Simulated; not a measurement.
# Mn2Si2Np, PBE: a self-consistent calculation at fixed positions

Program: an electronic-structure code (development build), plane waves with its own PAW datasets. The cell matches entry 1538024 of the Crystallography Open Database, at 1.038 times its volume per atom.

## Input

Lengths are in Å, energies in eV and positions fractional. Keys for the starting density, mixing and convergence are left out.

```yaml
crystal:
  lattice:
    - [-1.97189588, 1.97189588, 4.82874017]
    - [1.97189588, -1.97189588, 4.82874017]
    - [1.97189588, 1.97189588, -4.82874017]
  atoms:
    - { symbol: Mn, position: [0.75, 0.25, 0.5], spin: 4.5 }
    - { symbol: Mn, position: [0.25, 0.75, 0.5], spin: -4.5 }
    - { symbol: Si, position: [0.375, 0.375, 0.0], spin: 0.0 }
    - { symbol: Si, position: [0.625, 0.625, 0.0], spin: 0.0 }
    - { symbol: Np, position: [0.0, 0.0, 0.0], spin: 3.0 }
kpoints:
  mp_grid: { grid: [5, 5, 6], shift: [0.0, 0.0, 0.0] }
magnetization:
  spin_polarized: true
scf:
  occupations: { method: methfessel_paxton, width: 0.0428 }
hamiltonian:
  pseudopotentials: { kind: paw }
  xc: pbe
basis:
  ecutwfc: 420
```

## Result

- Free energy: -23635.8531 eV per cell, -4727.1706 eV per atom (its zero depends on the PAW datasets)
- Energy extrapolated to zero smearing: -23635.8531 eV per cell
- Valence electrons: 53
- k-points at the start of the run: 48
- Spin: collinear
- Total spin moment of the cell: about 0.3 μB

Electrons near each atom are the smooth valence density's integral over a sphere (radii in Å: Mn 1.40, Si 1.40, Np 1.40). The spheres may overlap, only waves up to 11 Å⁻¹ are summed, and the values aren't ionic charges. The spin moments are the program's own, from other spheres that don't overlap.

| Atom | Electrons | Spin moment, μB |
|---|---|---|
| Mn 1 | 15.04 | -1.63 |
| Mn 2 | 15.04 | -1.63 |
| Si 3 | 4.02 | 0.03 |
| Si 4 | 4.02 | 0.03 |
| Np 5 | 12.10 | 3.26 |

Long-wave Fourier components of the smooth valence density, as the integral over the cell of the density times exp(-iG·r), in electrons:

| h k l | d, Å | Re | Im |
|---|---|---|---|
| 1 1 -1 | 4.829 | -15.2 | 0.00 |
| 0 1 0 | 3.651 | 5.87 | 0.00 |
| 0 1 -1 | 3.651 | 5.87 | 0.00 |
| 1 0 0 | 3.651 | 5.87 | 0.00 |
| 1 0 -1 | 3.651 | 5.87 | 0.00 |
| 0 0 1 | 2.789 | -12.4 | 0.00 |
| 1 -1 0 | 2.789 | -12.4 | 0.00 |
| 1 2 -2 | 2.494 | 5.55 | 0.00 |
| 1 2 -1 | 2.494 | 5.55 | 0.00 |
| 2 1 -2 | 2.494 | 5.55 | 0.00 |
| 2 1 -1 | 2.494 | 5.55 | 0.00 |
| 0 2 -1 | 2.415 | 22.2 | 0.00 |
| 1 1 0 | 2.415 | 22.2 | 0.00 |
| 1 1 -2 | 2.415 | 22.2 | 0.00 |

This state isn't known to be the ground state. An open f shell has many self-consistent states, and a run often ends in a higher one.
